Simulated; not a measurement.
# K4Sn2Cl11Cr, PBEsol +U: a self-consistent calculation at fixed positions

Program: an electronic-structure code (development build), plane waves with its own PAW datasets. The cell is a crystal's, with a point defect. It was generated, and needn't be a real material.

## Input

Lengths are in Å, energies in eV and positions fractional. Keys for the starting density, mixing and convergence are left out.

```yaml
crystal:
  lattice:
    - [-5.005535, 9.862576, 4.991872]
    - [4.741576, -0.006354, 4.74062]
    - [4.925954, 4.986863, -0.190732]
  atoms:
    - { symbol: K, position: [0.121218, 0.373463, 0.25992], spin: 0.0 }
    - { symbol: K, position: [0.618967, 0.861299, 0.257624], spin: 0.0 }
    - { symbol: K, position: [0.373724, 0.117646, 0.754923], spin: 0.0 }
    - { symbol: K, position: [0.888607, 0.619103, 0.737915], spin: 0.0 }
    - { symbol: Sn, position: [0.996517, 0.004865, 0.998539], spin: 0.0 }
    - { symbol: Sn, position: [0.488379, 0.47481, 0.01959], spin: 0.0 }
    - { symbol: Cl, position: [0.379566, 0.627272, 0.241038], spin: 0.0 }
    - { symbol: Cl, position: [0.883362, 0.129948, 0.230549], spin: 0.0 }
    - { symbol: Cl, position: [0.126894, 0.880298, 0.243534], spin: 0.0 }
    - { symbol: Cr, position: [0.620163, 0.379831, 0.256047], spin: 3.0 }
    - { symbol: Cl, position: [0.122083, 0.883713, 0.74973], spin: 0.0 }
    - { symbol: Cl, position: [0.619909, 0.380266, 0.745808], spin: 0.0 }
    - { symbol: Cl, position: [0.377996, 0.614311, 0.755518], spin: 0.0 }
    - { symbol: Cl, position: [0.876564, 0.122647, 0.741392], spin: 0.0 }
    - { symbol: Cl, position: [0.125474, 0.369552, 0.747042], spin: 0.0 }
    - { symbol: Cl, position: [0.616878, 0.880038, 0.755408], spin: 0.0 }
    - { symbol: Cl, position: [0.376314, 0.142353, 0.264125], spin: 0.0 }
    - { symbol: Cl, position: [0.87714, 0.623044, 0.259751], spin: 0.0 }
kpoints:
  mp_grid: { grid: [2, 3, 3], shift: [0.0, 0.5, 0.5] }
magnetization:
  spin_polarized: true
scf:
  occupations: { method: fermi_dirac, width: 0.0119 }
hamiltonian:
  pseudopotentials: { kind: paw }
  xc: pbesol
  hubbard:
    projectors: all-electron-ortho-atomic
    sites: [{ species: Cr, l: d, u: 5.07, j: 0.43 }]
total_charge: -1
basis:
  ecutwfc: 420
```

## Result

- Free energy: -32994.8197 eV per cell, -1833.0455 eV per atom (its zero depends on the PAW datasets)
- Energy extrapolated to zero smearing: -32994.8188 eV per cell
- Valence electrons: 156
- k-points at the start of the run: 10
- Spin: collinear
- Total spin moment of the cell: about 5.3 μB

Electrons near each atom are the smooth valence density's integral over a sphere (radii in Å: K 1.40, Sn 1.40, Cl 1.28, Cr 1.40). The spheres may overlap, only waves up to 11 Å⁻¹ are summed, and the values aren't ionic charges. The spin moments are the program's own, from other spheres that don't overlap.

| Atom | Electrons | Spin moment, μB |
|---|---|---|
| K 1 | 7.80 | 0.00 |
| K 2 | 7.81 | 0.03 |
| K 3 | 7.80 | 0.01 |
| K 4 | 7.80 | 0.01 |
| Sn 5 | 12.52 | 0.02 |
| Sn 6 | 12.71 | -0.03 |
| Cl 7 | 6.28 | -0.01 |
| Cl 8 | 6.29 | 0.01 |
| Cl 9 | 6.23 | 0.01 |
| Cr 10 | 13.02 | 4.06 |
| Cl 11 | 6.25 | 0.01 |
| Cl 12 | 6.24 | -0.02 |
| Cl 13 | 6.24 | 0.01 |
| Cl 14 | 6.24 | 0.01 |
| Cl 15 | 6.25 | 0.00 |
| Cl 16 | 6.21 | -0.01 |
| Cl 17 | 6.37 | -0.01 |
| Cl 18 | 6.24 | 0.01 |

Eigenvalues of the Hubbard occupation matrices (spin up; spin down):

- Cr 10 3d: 0.94 0.99 0.99 1.00 1.00; 0.01 0.01 0.01 0.01 0.05

Long-wave Fourier components of the smooth valence density, as its integral over the cell times exp(-iG·r), in electrons:

| h k l | d, Å | Re | Im |
|---|---|---|---|
| 1 0 0 | 11.512 | -4.88 | 2.70 |
| 1 0 1 | 6.041 | 4.41 | 5.14 |
| 0 0 1 | 5.848 | 21.9 | -7.56 |
| 0 1 0 | 5.819 | -5.40 | -7.28 |
| 0 1 1 | 5.814 | -2.68 | 5.93 |
| 2 0 0 | 5.756 | 28.5 | -4.55 |
| 1 -1 0 | 5.560 | 24.7 | -6.73 |
| 1 1 1 | 5.550 | 24.1 | -5.45 |
| 2 0 1 | 4.960 | 10.2 | 1.38 |
| 1 -1 -1 | 4.892 | 22.7 | 4.24 |
| 1 1 0 | 4.891 | 22.5 | 0.80 |
| 1 0 -1 | 4.653 | -4.68 | -7.53 |
| 2 -1 0 | 4.461 | 2.41 | 4.33 |
| 2 1 1 | 4.453 | 4.13 | 1.13 |

This state isn't known to be the ground state.
